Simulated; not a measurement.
# W4Hf2, PBE: a self-consistent calculation at fixed positions

Program: an electronic-structure code (development build), plane waves with its own PAW datasets. The cell is strained, with displaced atoms. It was generated, and needn't be a real material.

## Input

Lengths are in Å, energies in eV and positions fractional. Keys for the starting density, mixing and convergence are left out.

```yaml
crystal:
  lattice:
    - [0.078829, 3.947694, 3.765663]
    - [3.816735, 0.088294, 3.756198]
    - [3.943252, 4.064746, -0.038223]
  atoms:
    - { symbol: W, position: [0.622803, 0.610846, 0.628037] }
    - { symbol: W, position: [0.122314, 0.621791, 0.627977] }
    - { symbol: W, position: [0.628036, 0.620086, 0.13189] }
    - { symbol: W, position: [0.620705, 0.133476, 0.61499] }
    - { symbol: Hf, position: [0.997864, 0.007762, 0.997647] }
    - { symbol: Hf, position: [0.242776, 0.262098, 0.252125] }
kpoints:
  mp_grid: { grid: [4, 4, 4], shift: [0.5, 0.0, 0.5] }
magnetization:
  spin_polarized: false
scf:
  occupations: { method: fermi_dirac }
  lower_state_search: "off"
hamiltonian:
  pseudopotentials: { kind: paw }
  xc: pbe
basis:
  ecutwfc: 420
```

## Result

- Free energy: -72982.6184 eV per cell, -12163.7697 eV per atom (its zero depends on the PAW datasets)
- Energy extrapolated to zero smearing: -72982.5662 eV per cell
- Valence electrons: 108
- k-points at the start of the run: 32
- Spin: not polarised

Electrons near each atom are the smooth valence density's integral over a sphere (radii in Å: W 1.40, Hf 1.40). The spheres may overlap, only waves up to 11 Å⁻¹ are summed, and the values aren't ionic charges.

| Atom | Electrons |
|---|---|
| W 1 | 12.55 |
| W 2 | 12.60 |
| W 3 | 12.52 |
| W 4 | 12.62 |
| Hf 5 | 23.84 |
| Hf 6 | 23.85 |

Long-wave Fourier components of the smooth valence density, as its integral over the cell times exp(-iG·r), in electrons:

| h k l | d, Å | Re | Im |
|---|---|---|---|
| 0 0 1 | 4.561 | 5.89 | -6.87 |
| 1 1 1 | 4.501 | 7.17 | 6.65 |
| 1 0 0 | 4.386 | 7.63 | -6.44 |
| 0 1 0 | 4.370 | 3.71 | -9.11 |
| 1 0 1 | 3.958 | 1.43 | -0.06 |
| 0 1 1 | 3.836 | 0.77 | 1.13 |
| 1 1 0 | 3.780 | 0.96 | -0.05 |
| 1 1 2 | 2.830 | 33.4 | -0.32 |
| 0 1 -1 | 2.743 | 32.5 | -0.81 |
| 2 1 1 | 2.724 | 32.4 | -0.89 |
| 1 0 -1 | 2.709 | 32.2 | 0.51 |
| 1 -1 0 | 2.685 | 31.9 | 1.63 |
| 1 2 1 | 2.676 | 31.9 | -3.74 |
| 1 0 2 | 2.413 | 21.8 | 23.0 |

This state isn't known to be the ground state.
